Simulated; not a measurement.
# TbSi2Mn2, PBE: a self-consistent calculation at fixed positions

Program: an electronic-structure code (development build), plane waves with its own PAW datasets. The cell is a known structure type with other elements put in, then strained and with its atoms displaced. It was generated, and needn't be a real material.

## Input

Lengths are in Å, energies in eV and positions fractional. Keys for the starting density, mixing and convergence are left out.

```yaml
crystal:
  lattice:
    - [-0.044377, 3.82109, 0.017609]
    - [3.894941, -0.044377, 0.032839]
    - [1.881497, 1.864878, -5.227618]
  atoms:
    - { symbol: Tb, position: [0.00623, 0.001885, 0.005853] }
    - { symbol: Si, position: [0.376201, 0.365404, 0.245184] }
    - { symbol: Si, position: [0.607422, 0.6363, 0.758481] }
    - { symbol: Mn, position: [0.75093, 0.256694, 0.512797] }
    - { symbol: Mn, position: [0.243321, 0.718276, 0.501484] }
kpoints:
  mp_grid: { grid: [5, 5, 4], shift: [0.0, 0.5, 0.0] }
magnetization:
  spin_polarized: false
scf:
  occupations: { method: fermi_dirac }
  lower_state_search: "off"
hamiltonian:
  pseudopotentials: { kind: paw }
  xc: pbe
basis:
  ecutwfc: 420
```

## Result

- Free energy: -19010.3124 eV per cell, -3802.0625 eV per atom (its zero depends on the PAW datasets)
- Energy extrapolated to zero smearing: -19009.8254 eV per cell
- Valence electrons: 57
- k-points at the start of the run: 51
- Spin: not polarised

Electrons near each atom are the smooth valence density's integral over a sphere (radii in Å: Tb 1.40, Si 1.40, Mn 1.40). The spheres may overlap, only waves up to 11 Å⁻¹ are summed, and the values aren't ionic charges.

| Atom | Electrons |
|---|---|
| Tb 1 | 16.93 |
| Si 2 | 3.79 |
| Si 3 | 3.84 |
| Mn 4 | 14.90 |
| Mn 5 | 14.91 |

Long-wave Fourier components of the smooth valence density, as its integral over the cell times exp(-iG·r), in electrons:

| h k l | d, Å | Re | Im |
|---|---|---|---|
| 0 0 1 | 5.252 | -10.4 | 0.60 |
| 0 1 0 | 3.671 | 8.28 | -0.37 |
| 0 1 1 | 3.631 | 14.2 | -0.48 |
| 1 0 0 | 3.601 | 11.2 | -0.65 |
| 1 0 1 | 3.579 | 9.46 | -1.07 |
| 1 -1 0 | 2.759 | -7.07 | 1.01 |
| 1 1 1 | 2.696 | -6.92 | -1.87 |
| 0 0 2 | 2.626 | 27.7 | -2.43 |
| 0 1 -1 | 2.626 | 13.1 | 0.45 |
| 1 0 -1 | 2.593 | 11.3 | 0.04 |
| 0 1 2 | 2.582 | 7.38 | -0.86 |
| 1 0 2 | 2.569 | 12.8 | -1.24 |
| 1 -1 1 | 2.448 | 27.4 | -2.53 |
| 1 -1 -1 | 2.437 | 27.5 | -0.19 |

This state isn't known to be the ground state.
